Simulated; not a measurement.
# Eu2As2Mn2F2, PBE: a self-consistent calculation at fixed positions

Program: an electronic-structure code (development build), plane waves with its own PAW datasets. The cell is disordered. It was generated, and needn't be a real material.

## Input

Lengths are in Å, energies in eV and positions fractional. Keys for the starting density, mixing and convergence are left out.

```yaml
crystal:
  lattice:
    - [6.031803, 1.028198, 0.311286]
    - [-0.097365, 4.954489, -0.283223]
    - [1.279162, -0.338409, 5.715428]
  atoms:
    - { symbol: Eu, position: [0.82715, 0.285823, 0.703329] }
    - { symbol: Eu, position: [0.118053, 0.109538, 0.101096] }
    - { symbol: As, position: [0.518533, 0.879956, 0.689223] }
    - { symbol: As, position: [0.332782, 0.530816, 0.885999] }
    - { symbol: Mn, position: [0.890386, 0.698098, 0.353583] }
    - { symbol: Mn, position: [0.467809, 0.711808, 0.265119] }
    - { symbol: F, position: [0.236473, 0.426259, 0.421582] }
    - { symbol: F, position: [0.186231, 0.76102, 0.6606] }
kpoints:
  mp_grid: { grid: [3, 4, 3], shift: [0.5, 0.5, 0.0] }
magnetization:
  spin_polarized: false
scf:
  occupations: { method: fermi_dirac }
  lower_state_search: "off"
hamiltonian:
  pseudopotentials: { kind: paw }
  xc: pbe
basis:
  ecutwfc: 420
```

## Result

- Free energy: -36641.7446 eV per cell, -4580.2181 eV per atom (its zero depends on the PAW datasets)
- Energy extrapolated to zero smearing: -36640.8088 eV per cell
- Valence electrons: 108
- k-points at the start of the run: 18
- Spin: not polarised

Electrons near each atom are the smooth valence density's integral over a sphere (radii in Å: Eu 1.40, As 1.40, Mn 1.40, F 0.96). The spheres may overlap, only waves up to 11 Å⁻¹ are summed, and the values aren't ionic charges.

| Atom | Electrons |
|---|---|
| Eu 1 | 14.73 |
| Eu 2 | 14.83 |
| As 3 | 14.12 |
| As 4 | 14.15 |
| Mn 5 | 14.16 |
| Mn 6 | 14.03 |
| F 7 | 6.65 |
| F 8 | 6.69 |

Long-wave Fourier components of the smooth valence density, as its integral over the cell times exp(-iG·r), in electrons:

| h k l | d, Å | Re | Im |
|---|---|---|---|
| 1 0 0 | 5.826 | -2.54 | -13.7 |
| 0 0 1 | 5.599 | -6.32 | 4.36 |
| 0 1 0 | 4.846 | -8.37 | 18.0 |
| 1 0 1 | 4.745 | -5.25 | -24.4 |
| 1 1 0 | 4.113 | 6.40 | -15.2 |
| 0 1 -1 | 3.998 | -8.49 | -14.0 |
| 1 0 -1 | 3.574 | 2.34 | -4.88 |
| 1 -1 0 | 3.431 | -1.62 | 24.0 |
| 1 1 1 | 3.411 | 8.86 | 6.30 |
| 0 1 1 | 3.403 | 13.8 | -10.4 |
| 1 -1 1 | 3.371 | 5.19 | -23.8 |
| 1 1 -1 | 3.226 | 15.8 | -17.5 |
| 2 0 1 | 2.938 | -2.16 | -17.7 |
| 2 0 0 | 2.913 | 2.25 | 13.8 |

This state isn't known to be the ground state.
